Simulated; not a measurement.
# Ir3CuB, a composed functional: a self-consistent calculation at fixed positions

Program: an electronic-structure code (development build), plane waves with its own PAW datasets. The cell is a known structure type with other elements put in, at an estimated volume. It was generated, and needn't be a real material.

## Input

Lengths are in Å, energies in eV and positions fractional. Keys for the starting density, mixing and convergence are left out.

```yaml
crystal:
  lattice:
    - [3.884797, 0.0, 0.0]
    - [0.0, 3.884797, 0.0]
    - [0.0, 0.0, 3.884797]
  atoms:
    - { symbol: Ir, position: [0.0, 0.5, 0.5] }
    - { symbol: Ir, position: [0.5, 0.0, 0.5] }
    - { symbol: Ir, position: [0.5, 0.5, 0.0] }
    - { symbol: Cu, position: [0.0, 0.0, 0.0] }
    - { symbol: B, position: [0.5, 0.5, 0.5] }
kpoints:
  mp_grid: { grid: [3, 3, 3], shift: [0, 0, 0] }
magnetization:
  spin_polarized: false
scf:
  occupations: { method: fermi_dirac }
hamiltonian:
  pseudopotentials: { kind: paw }
  xc:
    exchange: pbe
    correlation: pbe
    exx: { coeff: 0.271, omega: 0.211 }
basis:
  ecutwfc: 420
```

## Result

The hybrid ran on the mesh above. Its free energy and density were then corrected to a 5×5×5 mesh, by adding the change that a PBE run showed between the two meshes.

- Free energy: -42589.6382 eV per cell, -8517.9276 eV per atom (its zero depends on the PAW datasets)
- Valence electrons: 73
- k-points at the start of the run: 4
- Spin: not polarised

Electrons near each atom are the smooth valence density's integral over a sphere (radii in Å: Ir 1.40, Cu 1.40, B 1.15). The spheres may overlap, only waves up to 11 Å⁻¹ are summed, and the values aren't ionic charges.

| Atom | Electrons |
|---|---|
| Ir 1 | 16.57 |
| Ir 2 | 16.57 |
| Ir 3 | 16.57 |
| Cu 4 | 18.84 |
| B 5 | 4.94 |

Long-wave Fourier components of the smooth valence density, as its integral over the cell times exp(-iG·r), in electrons:

| h k l | d, Å | Re | Im |
|---|---|---|---|
| 0 0 1 | 3.885 | 2.08 | 0.00 |
| 0 1 0 | 3.885 | 2.08 | 0.00 |
| 1 0 0 | 3.885 | 2.08 | 0.00 |
| 0 1 1 | 2.747 | 6.21 | 0.00 |
| 0 1 -1 | 2.747 | 6.21 | 0.00 |
| 1 0 1 | 2.747 | 6.21 | 0.00 |
| 1 0 -1 | 2.747 | 6.21 | 0.00 |
| 1 1 0 | 2.747 | 6.21 | 0.00 |
| 1 -1 0 | 2.747 | 6.21 | 0.00 |
| 1 1 1 | 2.243 | 32.3 | 0.00 |
| 1 1 -1 | 2.243 | 32.3 | 0.00 |
| 1 -1 1 | 2.243 | 32.3 | 0.00 |
| 1 -1 -1 | 2.243 | 32.3 | 0.00 |
| 0 0 2 | 1.942 | 27.8 | 0.00 |

This state isn't known to be the ground state.
